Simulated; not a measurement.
# Au4Sb8La4, PBE: a self-consistent calculation at fixed positions

Program: an electronic-structure code (development build), plane waves with its own PAW datasets. The cell is a slab in vacuum. It was generated, and needn't be a real material.

## Input

Lengths are in Å, energies in eV and positions fractional. Keys for the starting density, mixing and convergence are left out.

```yaml
crystal:
  lattice:
    - [4.547904, 0.0, 0.0]
    - [0.094604, -11.584188, 0.0]
    - [0.0, 0.0, 24.32670997]
  atoms:
    - { symbol: Au, position: [0.772608, 0.138692, 0.48146027] }
    - { symbol: Au, position: [0.795378, 0.30582, 0.65058983] }
    - { symbol: Au, position: [0.244757, 0.064147, 0.39051638] }
    - { symbol: Au, position: [0.286892, 0.22157, 0.5646613] }
    - { symbol: Sb, position: [0.269747, 0.287812, 0.45139167] }
    - { symbol: Sb, position: [0.281623, 0.445766, 0.62274968] }
    - { symbol: Sb, position: [0.743602, 0.913874, 0.42028448] }
    - { symbol: Sb, position: [0.784627, 0.08237, 0.59312947] }
    - { symbol: La, position: [0.244238, 0.771951, 0.35021715] }
    - { symbol: La, position: [0.269491, 0.934617, 0.52172709] }
    - { symbol: La, position: [0.758746, 0.269636, 0.34941018] }
    - { symbol: La, position: [0.760735, 0.426165, 0.52376917] }
    - { symbol: Sb, position: [0.755889, 0.562364, 0.39285626] }
    - { symbol: Sb, position: [0.790118, 0.723274, 0.5615678] }
    - { symbol: Sb, position: [0.275402, 0.64409, 0.47556838] }
    - { symbol: Sb, position: [0.293568, 0.801524, 0.64835867] }
kpoints:
  mp_grid: { grid: [4, 2, 1], shift: [0.0, 0.5, 0.0] }
magnetization:
  spin_polarized: false
scf:
  occupations: { method: fermi_dirac, width: 0.0194 }
hamiltonian:
  pseudopotentials: { kind: paw }
  xc: pbe
efield:
  axis: 3
  dipole_correction: true
basis:
  ecutwfc: 420
```

## Result

- Free energy: -129478.2565 eV per cell, -8092.3910 eV per atom (its zero depends on the PAW datasets)
- Energy extrapolated to zero smearing: -129478.2478 eV per cell
- Valence electrons: 240
- k-points at the start of the run: 4
- Spin: not polarised

Electrons near each atom are the smooth valence density's integral over a sphere (radii in Å: Au 1.40, Sb 1.40, La 1.40). The spheres may overlap, only waves up to 11 Å⁻¹ are summed, and the values aren't ionic charges.

| Atom | Electrons |
|---|---|
| Au 1 | 17.81 |
| Au 2 | 17.69 |
| Au 3 | 17.74 |
| Au 4 | 17.81 |
| Sb 5 | 13.11 |
| Sb 6 | 12.99 |
| Sb 7 | 13.09 |
| Sb 8 | 13.04 |
| La 9 | 8.15 |
| La 10 | 8.17 |
| La 11 | 8.10 |
| La 12 | 8.17 |
| Sb 13 | 13.02 |
| Sb 14 | 12.98 |
| Sb 15 | 12.99 |
| Sb 16 | 12.86 |

Long-wave Fourier components of the smooth valence density, as the integral over the cell of the density times exp(-iG·r), in electrons:

| h k l | d, Å | Re | Im |
|---|---|---|---|
| 0 0 1 | 24.327 | -195 | 7.23 |
| 0 0 2 | 12.163 | 90.4 | -7.44 |
| 0 1 0 | 11.584 | 13.9 | -30.9 |
| 0 1 1 | 10.459 | -3.57 | 14.8 |
| 0 1 -1 | 10.459 | -24.3 | 37.0 |
| 0 1 2 | 8.389 | -1.59 | 0.92 |
| 0 1 -2 | 8.389 | 27.2 | -29.0 |
| 0 0 3 | 8.109 | 7.00 | -0.41 |
| 0 1 3 | 6.643 | 1.85 | -6.94 |
| 0 1 -3 | 6.643 | -18.0 | 11.9 |
| 0 0 4 | 6.082 | -49.1 | 9.82 |
| 0 2 0 | 5.792 | -29.3 | -10.8 |
| 0 2 1 | 5.635 | 1.67 | -0.13 |
| 0 2 -1 | 5.635 | 39.0 | 32.8 |

This state isn't known to be the ground state.
